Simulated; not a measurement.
# O6Ba2YRu, a composed functional: a self-consistent calculation at fixed positions

Program: an electronic-structure code (development build), plane waves with its own PAW datasets. The cell is strained, with displaced atoms. It was generated, and needn't be a real material.

## Input

Lengths are in Å, energies in eV and positions fractional. Keys for the starting density, mixing and convergence are left out.

```yaml
crystal:
  lattice:
    - [0.005618, 4.055584, 4.058337]
    - [4.054149, 0.003267, 4.060688]
    - [4.061082, 4.064867, -0.003666]
  atoms:
    - { symbol: O, position: [0.718655, 0.272535, 0.278244] }
    - { symbol: O, position: [0.270635, 0.71589, 0.277347] }
    - { symbol: O, position: [0.266093, 0.731466, 0.738267] }
    - { symbol: O, position: [0.735082, 0.268811, 0.716678] }
    - { symbol: O, position: [0.251677, 0.278172, 0.719539] }
    - { symbol: O, position: [0.729204, 0.73276, 0.265273] }
    - { symbol: Ba, position: [0.248981, 0.246231, 0.244516] }
    - { symbol: Ba, position: [0.744609, 0.755004, 0.750261] }
    - { symbol: "Y", position: [0.998339, 0.00136, 0.997593] }
    - { symbol: Ru, position: [0.492224, 0.501553, 0.509217] }
kpoints:
  mp_grid: { grid: [4, 4, 4], shift: [0.0, 0.0, 0.0] }
magnetization:
  spin_polarized: false
scf:
  occupations: { method: fermi_dirac, width: 0.146 }
  lower_state_search: "off"
hamiltonian:
  pseudopotentials: { kind: paw }
  xc: { exchange: pbe, correlation: pbe }
basis:
  ecutwfc: 420
```

## Result

- Free energy: -25039.4878 eV per cell, -2503.9488 eV per atom (its zero depends on the PAW datasets)
- Energy extrapolated to zero smearing: -25039.2861 eV per cell
- Valence electrons: 83
- k-points at the start of the run: 36
- Spin: not polarised

Electrons near each atom are the smooth valence density's integral over a sphere (radii in Å: O 0.95, Ba 1.40, Y 1.40, Ru 1.40). The spheres may overlap, only waves up to 11 Å⁻¹ are summed, and the values aren't ionic charges.

| Atom | Electrons |
|---|---|
| O 1 | 5.76 |
| O 2 | 5.77 |
| O 3 | 5.78 |
| O 4 | 5.78 |
| O 5 | 5.76 |
| O 6 | 5.75 |
| Ba 7 | 7.43 |
| Ba 8 | 7.43 |
| Y 9 | 9.36 |
| Ru 10 | 16.87 |

Long-wave Fourier components of the smooth valence density, as its integral over the cell times exp(-iG·r), in electrons:

| h k l | d, Å | Re | Im |
|---|---|---|---|
| 0 0 1 | 4.694 | -9.47 | 0.78 |
| 1 1 1 | 4.688 | -8.50 | 0.23 |
| 0 1 0 | 4.683 | -9.13 | 0.04 |
| 1 0 0 | 4.679 | -8.47 | -0.62 |
| 1 1 0 | 4.061 | 18.6 | 0.71 |
| 1 0 1 | 4.059 | 18.8 | 0.75 |
| 0 1 1 | 4.055 | 18.7 | 0.61 |
| 1 1 2 | 2.873 | 12.2 | 0.86 |
| 0 1 -1 | 2.873 | 12.5 | 0.99 |
| 1 0 -1 | 2.870 | 12.0 | -0.31 |
| 1 2 1 | 2.869 | 11.9 | 0.73 |
| 2 1 1 | 2.869 | 12.0 | -0.41 |
| 1 -1 0 | 2.864 | 12.2 | 1.65 |
| 1 0 2 | 2.450 | -2.40 | 0.55 |

This state isn't known to be the ground state.
